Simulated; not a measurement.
# Si4Sm4Co2, PBE: a self-consistent calculation at fixed positions

Program: an electronic-structure code (development build), plane waves with its own PAW datasets. The cell is a known structure type with other elements put in, then strained and with its atoms displaced. It was generated, and needn't be a real material.

## Input

Lengths are in Å, energies in eV and positions fractional. Keys for the starting density, mixing and convergence are left out.

```yaml
crystal:
  lattice:
    - [0.000502, 4.163572, -0.001806]
    - [5.280912, -2.08115, 0.001827]
    - [-0.381038, 2.08556, -8.804717]
  atoms:
    - { symbol: Si, position: [0.347891, 0.243638, 0.537029] }
    - { symbol: Si, position: [0.649183, 0.760373, 0.44924] }
    - { symbol: Sm, position: [0.168062, 0.289116, 0.885196] }
    - { symbol: Sm, position: [0.871768, 0.772549, 0.102163] }
    - { symbol: Sm, position: [0.910066, 0.664362, 0.663266] }
    - { symbol: Sm, position: [0.979369, 0.3183, 0.321072] }
    - { symbol: Co, position: [0.23738, 0.934212, 0.382737] }
    - { symbol: Co, position: [0.795481, 0.124039, 0.626964] }
    - { symbol: Si, position: [0.470983, 0.881896, 0.895163] }
    - { symbol: Si, position: [0.495824, 0.125269, 0.121487] }
kpoints:
  mp_grid: { grid: [5, 4, 2], shift: [0.5, 0.5, 0.5] }
magnetization:
  spin_polarized: false
scf:
  occupations: { method: fermi_dirac }
  lower_state_search: "off"
hamiltonian:
  pseudopotentials: { kind: paw }
  xc: pbe
basis:
  ecutwfc: 420
```

## Result

- Free energy: -45760.9805 eV per cell, -4576.0981 eV per atom (its zero depends on the PAW datasets)
- Energy extrapolated to zero smearing: -45759.5579 eV per cell
- Valence electrons: 114
- k-points at the start of the run: 20
- Spin: not polarised

Electrons near each atom are the smooth valence density's integral over a sphere (radii in Å: Si 1.40, Sm 1.40, Co 1.39). The spheres may overlap, only waves up to 11 Å⁻¹ are summed, and the values aren't ionic charges.

| Atom | Electrons |
|---|---|
| Si 1 | 3.96 |
| Si 2 | 3.57 |
| Sm 3 | 13.75 |
| Sm 4 | 13.87 |
| Sm 5 | 13.84 |
| Sm 6 | 13.85 |
| Co 7 | 17.08 |
| Co 8 | 16.89 |
| Si 9 | 3.54 |
| Si 10 | 3.61 |

Long-wave Fourier components of the smooth valence density, as its integral over the cell times exp(-iG·r), in electrons:

| h k l | d, Å | Re | Im |
|---|---|---|---|
| 0 0 1 | 8.804 | -16.2 | 0.36 |
| 0 1 0 | 5.276 | 16.2 | -5.11 |
| 0 1 -1 | 4.615 | -17.2 | 8.58 |
| 0 1 1 | 4.441 | -3.74 | -2.20 |
| 0 0 2 | 4.402 | -2.25 | -0.69 |
| 1 -1 1 | 3.796 | 7.91 | 6.51 |
| 1 0 0 | 3.795 | 31.2 | 4.55 |
| 1 0 1 | 3.771 | -14.7 | -4.05 |
| 1 -1 0 | 3.769 | -0.25 | -1.73 |
| 0 1 -2 | 3.455 | -8.09 | 3.81 |
| 0 1 2 | 3.310 | 20.1 | 4.38 |
| 1 -1 2 | 3.258 | 2.49 | -5.62 |
| 1 0 -1 | 3.256 | 7.54 | -2.93 |
| 1 0 2 | 3.211 | 33.8 | -8.11 |

This state isn't known to be the ground state.
